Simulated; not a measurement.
# CsTa3O10Ca2, PBE: a self-consistent calculation at fixed positions

Program: an electronic-structure code (development build), plane waves with its own PAW datasets. The cell is strained, with displaced atoms. It was generated, and needn't be a real material.

## Input

Lengths are in Å, energies in eV and positions fractional. Keys for the starting density, mixing and convergence are left out.

```yaml
crystal:
  lattice:
    - [3.98335328, -0.00412516, 0.01022754]
    - [-0.00412516, 3.97850821, 0.00464775]
    - [0.04035511, 0.01833877, 15.68809314]
  atoms:
    - { symbol: Cs, position: [0.4928828, 0.52921404, 0.50317375] }
    - { symbol: Ta, position: [0.99442206, 0.00224754, 0.00128413] }
    - { symbol: Ta, position: [0.978921, 0.0005276, 0.27027628] }
    - { symbol: Ta, position: [0.00481083, 0.98770852, 0.71786064] }
    - { symbol: O, position: [0.0079405, 0.50086117, 0.25434609] }
    - { symbol: O, position: [0.5125888, 0.99385983, 0.25450147] }
    - { symbol: O, position: [0.98311396, 0.49712169, 0.74052865] }
    - { symbol: O, position: [0.51563478, 0.00234575, 0.74897884] }
    - { symbol: O, position: [0.0221945, 0.01635396, 0.12668372] }
    - { symbol: O, position: [0.98749874, 0.01899649, 0.8736487] }
    - { symbol: O, position: [0.9924268, 0.01415457, 0.39280373] }
    - { symbol: O, position: [0.99498078, 0.0056103, 0.60310015] }
    - { symbol: Ca, position: [0.50354181, 0.48532474, 0.14496851] }
    - { symbol: Ca, position: [0.50485101, 0.48746967, 0.85946674] }
    - { symbol: O, position: [0.0145121, 0.49308716, 0.00326651] }
    - { symbol: O, position: [0.51602286, 0.01999574, 0.98979439] }
kpoints:
  mp_grid: { grid: [5, 5, 2], shift: [0.5, 0.5, 0.0] }
magnetization:
  spin_polarized: false
scf:
  occupations: { method: fermi_dirac }
  lower_state_search: "off"
hamiltonian:
  pseudopotentials: { kind: paw }
  xc: pbe
basis:
  ecutwfc: 420
```

## Result

- Free energy: -44795.9573 eV per cell, -2799.7473 eV per atom (its zero depends on the PAW datasets)
- Energy extrapolated to zero smearing: -44795.9571 eV per cell
- Valence electrons: 128
- k-points at the start of the run: 26
- Spin: not polarised

Electrons near each atom are the smooth valence density's integral over a sphere (radii in Å: Cs 1.40, Ta 1.40, O 0.95, Ca 1.40). The spheres may overlap, only waves up to 11 Å⁻¹ are summed, and the values aren't ionic charges.

| Atom | Electrons |
|---|---|
| Cs 1 | 6.69 |
| Ta 2 | 11.92 |
| Ta 3 | 11.81 |
| Ta 4 | 11.81 |
| O 5 | 5.77 |
| O 6 | 5.79 |
| O 7 | 5.75 |
| O 8 | 5.74 |
| O 9 | 5.73 |
| O 10 | 5.68 |
| O 11 | 5.59 |
| O 12 | 5.70 |
| Ca 13 | 8.32 |
| Ca 14 | 8.29 |
| O 15 | 5.78 |
| O 16 | 5.78 |

Long-wave Fourier components of the smooth valence density, as its integral over the cell times exp(-iG·r), in electrons:

| h k l | d, Å | Re | Im |
|---|---|---|---|
| 0 0 1 | 15.688 | 21.9 | -0.11 |
| 0 0 2 | 7.844 | -15.6 | -1.40 |
| 0 0 3 | 5.229 | 8.41 | 2.68 |
| 1 0 0 | 3.983 | 27.5 | 2.69 |
| 0 1 0 | 3.978 | 27.5 | -2.48 |
| 0 0 4 | 3.922 | 24.5 | 2.66 |
| 1 0 1 | 3.865 | 0.02 | -0.56 |
| 0 1 1 | 3.859 | 0.45 | -2.78 |
| 1 0 -1 | 3.856 | 0.84 | 0.74 |
| 0 1 -1 | 3.854 | 1.30 | -3.12 |
| 1 0 2 | 3.559 | -7.07 | -4.18 |
| 0 1 2 | 3.551 | -5.04 | -0.33 |
| 0 1 -2 | 3.545 | -6.18 | -1.03 |
| 1 0 -2 | 3.544 | -3.86 | 0.61 |

This state isn't known to be the ground state.
